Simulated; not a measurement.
# Sn4Ir2, PBE with spin-orbit coupling: a self-consistent calculation at fixed positions

Program: an electronic-structure code (development build), plane waves with its own PAW datasets. The cell is a known structure type with other elements put in, at an estimated volume. It was generated, and needn't be a real material.

## Input

Lengths are in Å, energies in eV and positions fractional. Keys for the starting density, mixing and convergence are left out.

```yaml
crystal:
  lattice:
    - [-3.18465826, 3.18465826, 2.83773007]
    - [3.18465826, -3.18465826, 2.83773007]
    - [3.18465826, 3.18465826, -2.83773007]
  atoms:
    - { symbol: Sn, position: [0.665, 0.165, 0.83] }
    - { symbol: Sn, position: [0.165, 0.335, 0.5] }
    - { symbol: Sn, position: [0.335, 0.835, 0.17] }
    - { symbol: Sn, position: [0.835, 0.665, 0.5] }
    - { symbol: Ir, position: [0.25, 0.25, 0.0], spin: 1, spin_axis: [0.59826, 0.59826, -0.53308] }
    - { symbol: Ir, position: [0.75, 0.75, 0.0], spin: 1, spin_axis: [0.59826, 0.59826, -0.53308] }
kpoints:
  mp_grid: { grid: [4, 4, 4], shift: [0.0, 0.0, 0.0] }
magnetization:
  noncollinear: true
  spin_orbit: true
scf:
  occupations: { method: fermi_dirac }
hamiltonian:
  pseudopotentials: { kind: paw_fr }
  xc: pbe
basis:
  ecutwfc: 420
```

## Result

- Free energy: -48040.5872 eV per cell, -8006.7645 eV per atom (its zero depends on the PAW datasets)
- Energy extrapolated to zero smearing: -48040.5531 eV per cell
- Valence electrons: 90
- k-points at the start of the run: 24
- Spin: spinor wavefunctions, with every site's spin moment under 0.01 μB

Electrons near each atom are the smooth valence density's integral over a sphere (radii in Å: Sn 1.40, Ir 1.40). The spheres may overlap, only waves up to 11 Å⁻¹ are summed, and the values aren't ionic charges.

| Atom | Electrons |
|---|---|
| Sn 1 | 12.38 |
| Sn 2 | 12.38 |
| Sn 3 | 12.38 |
| Sn 4 | 12.38 |
| Ir 5 | 16.15 |
| Ir 6 | 16.15 |

Long-wave Fourier components of the smooth valence density, as the integral over the cell of the density times exp(-iG·r), in electrons:

| h k l | d, Å | Re | Im |
|---|---|---|---|
| 0 0 1 | 4.504 | 15.5 | 0.00 |
| 1 -1 0 | 4.504 | 15.5 | 0.00 |
| 1 -1 1 | 3.185 | 4.70 | 0.00 |
| 1 -1 -1 | 3.185 | 4.70 | 0.00 |
| 1 1 -1 | 2.838 | 12.0 | 0.00 |
| 0 1 1 | 2.546 | 21.0 | 0.00 |
| 0 1 -2 | 2.546 | -21.0 | 0.00 |
| 1 0 1 | 2.546 | -21.0 | 0.00 |
| 1 0 -2 | 2.546 | 21.0 | 0.00 |
| 1 -2 0 | 2.546 | -21.0 | 0.00 |
| 1 -2 1 | 2.546 | 21.0 | 0.00 |
| 2 -1 0 | 2.546 | 21.0 | 0.00 |
| 2 -1 -1 | 2.546 | -21.0 | 0.00 |
| 0 2 -1 | 2.401 | -22.2 | 0.00 |

This state isn't known to be the ground state.
